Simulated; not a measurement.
# F12SbRbIrBa, PBE: a self-consistent calculation at fixed positions

Program: an electronic-structure code (development build), plane waves with its own PAW datasets. The cell is a stack of two films. It was generated, and needn't be a real material.

## Input

Lengths are in Å, energies in eV and positions fractional. Keys for the starting density, mixing and convergence are left out.

```yaml
crystal:
  lattice:
    - [5.30459, 0.043332, -0.010377]
    - [-0.666855, 4.963297, -0.088888]
    - [-0.021267, -0.186699, 10.333925]
  atoms:
    - { symbol: F, position: [0.294744, 0.275627, 0.441161] }
    - { symbol: F, position: [0.363553, 0.70081, 0.273628] }
    - { symbol: F, position: [0.925461, 0.617686, 0.444593] }
    - { symbol: F, position: [0.841571, 0.509082, 0.163994] }
    - { symbol: F, position: [0.780797, 0.121227, 0.34831] }
    - { symbol: F, position: [0.195685, 0.173909, 0.175408] }
    - { symbol: Sb, position: [0.074558, 0.416817, 0.304325] }
    - { symbol: Rb, position: [0.632705, 0.977702, 0.060624] }
    - { symbol: Ir, position: [0.740296, 0.74864, 0.573968] }
    - { symbol: F, position: [0.98737, 0.113932, 0.540258] }
    - { symbol: F, position: [0.631945, 0.949099, 0.733017] }
    - { symbol: F, position: [0.028006, 0.660182, 0.685439] }
    - { symbol: F, position: [0.488066, 0.414173, 0.604244] }
    - { symbol: F, position: [0.690446, 0.429768, 0.885374] }
    - { symbol: F, position: [0.297244, 0.698006, 0.922416] }
    - { symbol: Ba, position: [0.128956, 0.15767, 0.807677] }
kpoints:
  mp_grid: { grid: [4, 4, 2], shift: [0.5, 0.5, 0.5] }
magnetization:
  spin_polarized: false
scf:
  occupations: { method: fermi_dirac }
  lower_state_search: "off"
hamiltonian:
  pseudopotentials: { kind: paw }
  xc: pbe
basis:
  ecutwfc: 420
```

## Result

- Free energy: -37335.2909 eV per cell, -2333.4557 eV per atom (its zero depends on the PAW datasets)
- Energy extrapolated to zero smearing: -37335.1587 eV per cell
- Valence electrons: 135
- k-points at the start of the run: 16
- Spin: not polarised

Electrons near each atom are the smooth valence density's integral over a sphere (radii in Å: F 0.96, Sb 1.40, Rb 1.40, Ir 1.40, Ba 1.40). The spheres may overlap, only waves up to 11 Å⁻¹ are summed, and the values aren't ionic charges.

| Atom | Electrons |
|---|---|
| F 1 | 6.65 |
| F 2 | 6.66 |
| F 3 | 6.88 |
| F 4 | 6.66 |
| F 5 | 6.65 |
| F 6 | 6.71 |
| Sb 7 | 13.50 |
| Rb 8 | 7.48 |
| Ir 9 | 16.02 |
| F 10 | 6.63 |
| F 11 | 6.65 |
| F 12 | 6.63 |
| F 13 | 6.61 |
| F 14 | 6.58 |
| F 15 | 6.62 |
| Ba 16 | 7.27 |

Long-wave Fourier components of the smooth valence density, as its integral over the cell times exp(-iG·r), in electrons:

| h k l | d, Å | Re | Im |
|---|---|---|---|
| 0 0 1 | 10.329 | -23.6 | -3.10 |
| 1 0 0 | 5.263 | 14.0 | 9.61 |
| 0 0 2 | 5.164 | -5.53 | -1.68 |
| 0 1 0 | 4.966 | -12.8 | 0.79 |
| 1 0 -1 | 4.706 | -1.63 | 2.46 |
| 1 0 1 | 4.673 | -23.8 | -18.8 |
| 0 1 -1 | 4.540 | 19.3 | -10.2 |
| 0 1 1 | 4.414 | -9.21 | 6.83 |
| 1 -1 0 | 3.861 | 6.06 | 12.5 |
| 1 0 -2 | 3.702 | -20.4 | 6.85 |
| 1 0 2 | 3.670 | 7.55 | 15.0 |
| 0 1 -2 | 3.646 | -8.75 | 12.3 |
| 1 -1 1 | 3.643 | -8.98 | 10.5 |
| 1 -1 -1 | 3.591 | -32.1 | -14.6 |

This state isn't known to be the ground state.
